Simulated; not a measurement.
# Ni2NdSi2, PBE: a self-consistent calculation at fixed positions

Program: an electronic-structure code (development build), plane waves with its own PAW datasets. The cell matches entry 1537828 of the Crystallography Open Database, at 1.046 times its volume per atom.

## Input

Lengths are in Å, energies in eV and positions fractional. Keys for the starting density, mixing and convergence are left out.

```yaml
crystal:
  lattice:
    - [-2.04115889, 2.04115889, 4.87097042]
    - [2.04115889, -2.04115889, 4.87097042]
    - [2.04115889, 2.04115889, -4.87097042]
  atoms:
    - { symbol: Ni, position: [0.75, 0.25, 0.5], spin: 2.0 }
    - { symbol: Ni, position: [0.25, 0.75, 0.5], spin: 2.0 }
    - { symbol: Nd, position: [0.0, 0.0, 0.0], spin: 3.0 }
    - { symbol: Si, position: [0.371, 0.371, 0.0], spin: 0.0 }
    - { symbol: Si, position: [0.629, 0.629, 0.0], spin: 0.0 }
kpoints:
  mp_grid: { grid: [5, 5, 6], shift: [0.5, 0.5, 0.0] }
magnetization:
  spin_polarized: true
scf:
  occupations: { method: cold, width: 0.2159 }
hamiltonian:
  pseudopotentials: { kind: paw }
  xc: pbe
basis:
  ecutwfc: 420
```

## Result

- Free energy: -20285.8303 eV per cell, -4057.1661 eV per atom (its zero depends on the PAW datasets)
- Energy extrapolated to zero smearing: -20285.8470 eV per cell
- Valence electrons: 58
- k-points at the start of the run: 48
- Spin: collinear
- Total spin moment of the cell: about 3.5 μB

Electrons near each atom are the smooth valence density's integral over a sphere (radii in Å: Ni 1.38, Nd 1.40, Si 1.40). The spheres may overlap, only waves up to 11 Å⁻¹ are summed, and the values aren't ionic charges. The spin moments are the program's own, from other spheres that don't overlap.

| Atom | Electrons | Spin moment, μB |
|---|---|---|
| Ni 1 | 17.82 | 0.07 |
| Ni 2 | 17.82 | 0.07 |
| Nd 3 | 11.57 | 3.17 |
| Si 4 | 3.55 | 0.00 |
| Si 5 | 3.55 | 0.00 |

Long-wave Fourier components of the smooth valence density, as its integral over the cell times exp(-iG·r), in electrons:

| h k l | d, Å | Re | Im |
|---|---|---|---|
| 1 1 -1 | 4.871 | -22.2 | 0.00 |
| 0 1 0 | 3.765 | 5.89 | 0.00 |
| 0 1 -1 | 3.765 | 5.89 | 0.00 |
| 1 0 0 | 3.765 | 5.89 | 0.00 |
| 1 0 -1 | 3.765 | 5.89 | 0.00 |
| 0 0 1 | 2.887 | -18.7 | 0.00 |
| 1 -1 0 | 2.887 | -18.7 | 0.00 |
| 1 2 -2 | 2.541 | 6.04 | 0.00 |
| 1 2 -1 | 2.541 | 6.04 | 0.00 |
| 2 1 -2 | 2.541 | 6.04 | 0.00 |
| 2 1 -1 | 2.541 | 6.04 | 0.00 |
| 0 2 -1 | 2.483 | 29.4 | 0.00 |
| 1 1 0 | 2.483 | 29.4 | 0.00 |
| 1 1 -2 | 2.483 | 29.4 | 0.00 |

This state isn't known to be the ground state. An open f shell has many self-consistent states, and a run often ends in a higher one.
